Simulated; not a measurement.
# Pt2Co2F12, PBE +U: a self-consistent calculation at fixed positions

Program: an electronic-structure code (development build), plane waves with its own PAW datasets. The cell matches entry 1536613 of the Crystallography Open Database, at 1.003 times its volume per atom.

## Input

Lengths are in Å, energies in eV and positions fractional. Keys for the starting density, mixing and convergence are left out.

```yaml
crystal:
  lattice:
    - [0.0, 2.88948961, 9.21536547]
    - [-2.50236391, -1.4447348, 9.21536547]
    - [2.50236391, -1.4447348, 9.21536547]
  atoms:
    - { symbol: Pt, position: [0.0, 0.0, 0.0] }
    - { symbol: Pt, position: [0.5, 0.5, 0.5] }
    - { symbol: Co, position: [0.25, 0.25, 0.25] }
    - { symbol: Co, position: [0.75, 0.75, 0.75] }
    - { symbol: F, position: [0.0005, 0.6395, 0.2355] }
    - { symbol: F, position: [0.5005, 0.1395, 0.7355] }
    - { symbol: F, position: [0.2355, 0.0005, 0.6395] }
    - { symbol: F, position: [0.7355, 0.5005, 0.1395] }
    - { symbol: F, position: [0.1395, 0.7355, 0.5005] }
    - { symbol: F, position: [0.6395, 0.2355, 0.0005] }
    - { symbol: F, position: [0.4995, 0.8605, 0.2645] }
    - { symbol: F, position: [0.9995, 0.3605, 0.7645] }
    - { symbol: F, position: [0.2645, 0.4995, 0.8605] }
    - { symbol: F, position: [0.7645, 0.9995, 0.3605] }
    - { symbol: F, position: [0.3605, 0.7645, 0.9995] }
    - { symbol: F, position: [0.8605, 0.2645, 0.4995] }
kpoints:
  mp_grid: { grid: [4, 4, 4], shift: [0.5, 0.5, 0.5] }
magnetization:
  spin_polarized: true
scf:
  occupations: { method: fermi_dirac, width: 0.0988 }
hamiltonian:
  pseudopotentials: { kind: paw }
  xc: pbe
  hubbard:
    projectors: all-electron-ortho-atomic
    sites: [{ species: Co, l: d, u_eff: 1.3 }]
basis:
  ecutwfc: 420
```

## Result

- Free energy: -44988.0956 eV per cell, -2811.7560 eV per atom (its zero depends on the PAW datasets)
- Energy extrapolated to zero smearing: -44988.0953 eV per cell
- Valence electrons: 154
- k-points at the start of the run: 12
- Spin: collinear
- Total spin moment of the cell: about 6.0 μB

Electrons near each atom are the smooth valence density's integral over a sphere (radii in Å: Pt 1.40, Co 1.39, F 0.96). The spheres may overlap, only waves up to 11 Å⁻¹ are summed, and the values aren't ionic charges. The spin moments are the program's own, from other spheres that don't overlap.

| Atom | Electrons | Spin moment, μB |
|---|---|---|
| Pt 1 | 18.05 | 0.04 |
| Pt 2 | 18.05 | 0.04 |
| Co 3 | 16.63 | 2.53 |
| Co 4 | 16.63 | 2.53 |
| F 5 | 6.77 | 0.04 |
| F 6 | 6.77 | 0.04 |
| F 7 | 6.77 | 0.04 |
| F 8 | 6.77 | 0.04 |
| F 9 | 6.77 | 0.04 |
| F 10 | 6.77 | 0.04 |
| F 11 | 6.77 | 0.04 |
| F 12 | 6.77 | 0.04 |
| F 13 | 6.77 | 0.04 |
| F 14 | 6.77 | 0.04 |
| F 15 | 6.77 | 0.04 |
| F 16 | 6.77 | 0.04 |

Long-wave Fourier components of the smooth valence density, as its integral over the cell times exp(-iG·r), in electrons:

| h k l | d, Å | Re | Im |
|---|---|---|---|
| 2 2 2 | 4.608 | -0.59 | 0.00 |
| 1 1 0 | 4.136 | 2.28 | 0.00 |
| 1 0 1 | 4.136 | 2.28 | 0.00 |
| 0 1 1 | 4.136 | 2.28 | 0.00 |
| 1 2 1 | 3.672 | 62.8 | 0.00 |
| 2 1 1 | 3.672 | 62.8 | 0.00 |
| 1 1 2 | 3.672 | 62.8 | 0.00 |
| 3 3 2 | 2.702 | 32.8 | 0.00 |
| 2 3 3 | 2.702 | 32.8 | 0.00 |
| 3 2 3 | 2.702 | 32.8 | 0.00 |
| 0 1 -1 | 2.502 | 13.4 | 0.00 |
| 1 0 -1 | 2.502 | 13.4 | 0.00 |
| 1 -1 0 | 2.502 | 13.4 | 0.00 |
| 3 4 3 | 2.331 | -8.15 | 0.00 |

This state isn't known to be the ground state.
